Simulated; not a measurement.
# N8Cd4Si4, r2SCAN: a self-consistent calculation at fixed positions

Program: an electronic-structure code (development build), plane waves with its own PAW datasets. The cell is a known structure type with other elements put in, then strained and with its atoms displaced. It was generated, and needn't be a real material.

## Input

Lengths are in Å, energies in eV and positions fractional. Keys for the starting density, mixing and convergence are left out.

```yaml
crystal:
  lattice:
    - [5.521129, 0.056587, 0.026637]
    - [0.065341, 6.420453, 0.044977]
    - [0.025015, 0.036579, 5.177484]
  atoms:
    - { symbol: "N", position: [0.080876, 0.1623, 0.396619] }
    - { symbol: "N", position: [0.922719, 0.861196, 0.898253] }
    - { symbol: "N", position: [0.463565, 0.627949, 0.838714] }
    - { symbol: "N", position: [0.574551, 0.371584, 0.383595] }
    - { symbol: Cd, position: [0.09693, 0.592606, 0.00405] }
    - { symbol: Cd, position: [0.944153, 0.408277, 0.513865] }
    - { symbol: Cd, position: [0.43977, 0.154957, 0.473028] }
    - { symbol: Cd, position: [0.639261, 0.872574, 0.000215] }
    - { symbol: "N", position: [0.092951, 0.603654, 0.356744] }
    - { symbol: "N", position: [0.895758, 0.404632, 0.842162] }
    - { symbol: "N", position: [0.424293, 0.140257, 0.875752] }
    - { symbol: "N", position: [0.605506, 0.879005, 0.384809] }
    - { symbol: Si, position: [0.095205, 0.147187, 0.056247] }
    - { symbol: Si, position: [0.914139, 0.896731, 0.471885] }
    - { symbol: Si, position: [0.419318, 0.638566, 0.534047] }
    - { symbol: Si, position: [0.506379, 0.334167, 0.037531] }
kpoints:
  mp_grid: { grid: [3, 3, 4], shift: [0.0, 0.5, 0.0] }
magnetization:
  spin_polarized: false
scf:
  occupations: { method: fermi_dirac, width: 0.1175 }
  lower_state_search: "off"
hamiltonian:
  pseudopotentials: { kind: paw }
  xc: r2scan
basis:
  ecutwfc: 500
```

## Result

- Free energy: -38687.7866 eV per cell, -2417.9867 eV per atom (its zero depends on the PAW datasets)
- Energy extrapolated to zero smearing: -38687.7810 eV per cell
- Valence electrons: 136
- k-points at the start of the run: 19
- Spin: not polarised

Electrons near each atom are the smooth valence density's integral over a sphere (radii in Å: N 1.02, Cd 1.40, Si 1.40). The spheres may overlap, only waves up to 11 Å⁻¹ are summed, and the values aren't ionic charges.

| Atom | Electrons |
|---|---|
| N 1 | 5.26 |
| N 2 | 5.28 |
| N 3 | 5.18 |
| N 4 | 5.45 |
| Cd 5 | 20.01 |
| Cd 6 | 20.84 |
| Cd 7 | 20.31 |
| Cd 8 | 20.21 |
| N 9 | 5.37 |
| N 10 | 5.21 |
| N 11 | 5.20 |
| N 12 | 5.16 |
| Si 13 | 3.85 |
| Si 14 | 3.80 |
| Si 15 | 4.50 |
| Si 16 | 4.71 |

Long-wave Fourier components of the smooth valence density, as its integral over the cell times exp(-iG·r), in electrons:

| h k l | d, Å | Re | Im |
|---|---|---|---|
| 0 1 0 | 6.419 | -9.10 | -3.31 |
| 1 0 0 | 5.520 | 2.07 | 3.63 |
| 0 0 1 | 5.177 | -1.07 | -1.84 |
| 1 1 0 | 4.228 | -43.3 | 13.3 |
| 1 -1 0 | 4.144 | -27.3 | 4.44 |
| 0 1 1 | 4.057 | 0.18 | 34.3 |
| 0 1 -1 | 4.003 | 5.58 | 41.5 |
| 1 0 1 | 3.794 | -0.40 | 4.69 |
| 1 0 -1 | 3.759 | 5.08 | 1.80 |
| 1 1 1 | 3.301 | 5.19 | 20.2 |
| 1 1 -1 | 3.249 | -5.50 | 15.7 |
| 1 -1 -1 | 3.238 | 5.98 | 20.1 |
| 1 -1 1 | 3.232 | 3.51 | 19.4 |
| 0 2 0 | 3.209 | 4.07 | 1.05 |

This state isn't known to be the ground state.
